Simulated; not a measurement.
# Pd2Lu2S10K2, a composed functional: a self-consistent calculation at fixed positions

Program: an electronic-structure code (development build), plane waves with its own PAW datasets. The cell is a known structure type with other elements put in, at an estimated volume. It was generated, and needn't be a real material.

## Input

Lengths are in Å, energies in eV and positions fractional. Keys for the starting density, mixing and convergence are left out.

```yaml
crystal:
  lattice:
    - [5.964206, 0.0, 0.0]
    - [0.0, 7.054166, 0.0]
    - [-1.849088, 0.0, 8.403144]
  atoms:
    - { symbol: Pd, position: [0.5, 0.0, 0.5] }
    - { symbol: Pd, position: [0.5, 0.5, 0.5] }
    - { symbol: Lu, position: [0.1188, 0.25, 0.6075] }
    - { symbol: Lu, position: [0.8812, 0.75, 0.3925] }
    - { symbol: S, position: [0.72847, 0.25, 0.63669] }
    - { symbol: S, position: [0.27153, 0.75, 0.36331] }
    - { symbol: S, position: [0.7201, 0.25, 0.89906] }
    - { symbol: S, position: [0.2799, 0.75, 0.10094] }
    - { symbol: S, position: [0.0389, 0.75, 0.66621] }
    - { symbol: S, position: [0.9611, 0.25, 0.33379] }
    - { symbol: S, position: [0.31551, 0.98614, 0.71983] }
    - { symbol: S, position: [0.68449, 0.48614, 0.28017] }
    - { symbol: S, position: [0.68449, 0.01386, 0.28017] }
    - { symbol: S, position: [0.31551, 0.51386, 0.71983] }
    - { symbol: K, position: [0.2612, 0.25, 0.0455] }
    - { symbol: K, position: [0.7388, 0.75, 0.9545] }
kpoints:
  mp_grid: { grid: [3, 3, 2], shift: [0.0, 0.0, 0.5] }
magnetization:
  spin_polarized: false
scf:
  occupations: { method: cold, width: 0.0863 }
  lower_state_search: "off"
hamiltonian:
  pseudopotentials: { kind: paw }
  xc: { exchange: { slater: 0.62, b88: 0.38 }, correlation: pbe }
basis:
  ecutwfc: 420
```

## Result

- Free energy: -54565.6437 eV per cell, -3410.3527 eV per atom (its zero depends on the PAW datasets)
- Energy extrapolated to zero smearing: -54565.6376 eV per cell
- Valence electrons: 164
- k-points at the start of the run: 6
- Spin: not polarised

Electrons near each atom are the smooth valence density's integral over a sphere (radii in Å: Pd 1.40, Lu 1.40, S 1.32, K 1.40). The spheres may overlap, only waves up to 11 Å⁻¹ are summed, and the values aren't ionic charges.

| Atom | Electrons |
|---|---|
| Pd 1 | 17.43 |
| Pd 2 | 17.43 |
| Lu 3 | 23.61 |
| Lu 4 | 23.61 |
| S 5 | 5.46 |
| S 6 | 5.46 |
| S 7 | 5.09 |
| S 8 | 5.09 |
| S 9 | 5.36 |
| S 10 | 5.36 |
| S 11 | 5.45 |
| S 12 | 5.45 |
| S 13 | 5.45 |
| S 14 | 5.45 |
| K 15 | 7.82 |
| K 16 | 7.82 |

Long-wave Fourier components of the smooth valence density, as its integral over the cell times exp(-iG·r), in electrons:

| h k l | d, Å | Re | Im |
|---|---|---|---|
| 0 0 1 | 8.403 | -62.6 | 0.00 |
| 1 0 0 | 5.825 | -1.75 | 0.00 |
| 0 1 1 | 5.403 | 26.1 | 0.00 |
| 0 1 -1 | 5.403 | -26.1 | 0.00 |
| 1 0 -1 | 5.356 | -19.3 | 0.00 |
| 1 1 0 | 4.492 | -21.9 | 0.00 |
| 1 -1 0 | 4.492 | 21.9 | 0.00 |
| 1 0 1 | 4.368 | 20.4 | 0.00 |
| 1 1 -1 | 4.266 | -1.88 | 0.00 |
| 1 -1 -1 | 4.266 | 1.88 | 0.00 |
| 0 0 2 | 4.202 | 31.0 | 0.00 |
| 1 0 -2 | 3.819 | 18.7 | 0.00 |
| 1 1 1 | 3.714 | 20.3 | 0.00 |
| 1 -1 1 | 3.714 | -20.3 | 0.00 |

This state isn't known to be the ground state.
